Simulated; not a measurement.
# Au4Dy4Mg4, a composed functional +U: a self-consistent calculation at fixed positions

Program: an electronic-structure code (development build), plane waves with its own PAW datasets. The cell is a known structure type with other elements put in, at an estimated volume. It was generated, and needn't be a real material.

## Input

Lengths are in Å, energies in eV and positions fractional. Keys for the starting density, mixing and convergence are left out.

```yaml
crystal:
  lattice:
    - [7.581218, 0.0, 0.0]
    - [0.0, 4.478504, 0.0]
    - [0.0, 0.0, 8.876925]
  atoms:
    - { symbol: Au, position: [0.2653, 0.25, 0.37258] }
    - { symbol: Au, position: [0.2347, 0.75, 0.87258] }
    - { symbol: Au, position: [0.7653, 0.25, 0.12742] }
    - { symbol: Au, position: [0.7347, 0.75, 0.62742] }
    - { symbol: Dy, position: [0.03405, 0.25, 0.67447] }
    - { symbol: Dy, position: [0.46595, 0.75, 0.17447] }
    - { symbol: Dy, position: [0.53405, 0.25, 0.82553] }
    - { symbol: Dy, position: [0.96595, 0.75, 0.32553] }
    - { symbol: Mg, position: [0.1391, 0.25, 0.0618] }
    - { symbol: Mg, position: [0.3609, 0.75, 0.5618] }
    - { symbol: Mg, position: [0.6391, 0.25, 0.4382] }
    - { symbol: Mg, position: [0.8609, 0.75, 0.9382] }
kpoints:
  mp_grid: { grid: [3, 4, 2], shift: [0.5, 0.0, 0.5] }
magnetization:
  spin_polarized: false
scf:
  occupations: { method: fermi_dirac, width: 0.0121 }
hamiltonian:
  pseudopotentials: { kind: paw }
  xc: { exchange: { slater: 0.29, rpbe: 0.71 }, correlation: lda }
  hubbard:
    projectors: all-electron-ortho-atomic
    sites: [{ species: Dy, l: f, u_eff: 4.55 }]
basis:
  ecutwfc: 420
```

## Result

- Free energy: -102694.7662 eV per cell, -8557.8972 eV per atom (its zero depends on the PAW datasets)
- Energy extrapolated to zero smearing: -102694.7624 eV per cell
- Valence electrons: 196
- k-points at the start of the run: 6
- Spin: not polarised

Electrons near each atom are the smooth valence density's integral over a sphere (radii in Å: Au 1.40, Dy 1.40, Mg 1.40). The spheres may overlap, only waves up to 11 Å⁻¹ are summed, and the values aren't ionic charges.

| Atom | Electrons |
|---|---|
| Au 1 | 17.89 |
| Au 2 | 17.89 |
| Au 3 | 17.89 |
| Au 4 | 17.89 |
| Dy 5 | 17.91 |
| Dy 6 | 17.91 |
| Dy 7 | 17.91 |
| Dy 8 | 17.91 |
| Mg 9 | 8.93 |
| Mg 10 | 8.93 |
| Mg 11 | 8.93 |
| Mg 12 | 8.93 |

Eigenvalues of the Hubbard occupation matrices (for one spin):

- Dy 5 4f: 0.00 0.00 0.98 0.99 0.99 0.99 1.00
- Dy 6 4f: 0.00 0.00 0.98 0.99 0.99 0.99 1.00
- Dy 7 4f: 0.00 0.00 0.98 0.99 0.99 0.99 1.00
- Dy 8 4f: 0.00 0.00 0.98 0.99 0.99 0.99 1.00

Long-wave Fourier components of the smooth valence density, as the integral over the cell of the density times exp(-iG·r), in electrons:

| h k l | d, Å | Re | Im |
|---|---|---|---|
| 1 0 1 | 5.765 | -5.28 | 0.00 |
| 1 0 -1 | 5.765 | -5.28 | 0.00 |
| 0 0 2 | 4.439 | -15.1 | 0.00 |
| 0 1 1 | 3.998 | 0.12 | 0.00 |
| 0 1 -1 | 3.998 | -0.12 | 0.00 |
| 1 0 2 | 3.830 | 28.9 | 0.00 |
| 1 0 -2 | 3.830 | -28.9 | 0.00 |
| 2 0 0 | 3.791 | -7.01 | 0.00 |
| 1 1 1 | 3.537 | 20.9 | 0.00 |
| 1 1 -1 | 3.537 | 20.9 | 0.00 |
| 1 -1 1 | 3.537 | -20.9 | 0.00 |
| 1 -1 -1 | 3.537 | -20.9 | 0.00 |
| 2 0 1 | 3.486 | 16.7 | 0.00 |
| 2 0 -1 | 3.486 | -16.7 | 0.00 |

This state isn't known to be the ground state. Spin polarisation was switched off, and a magnetic state may lie much lower.
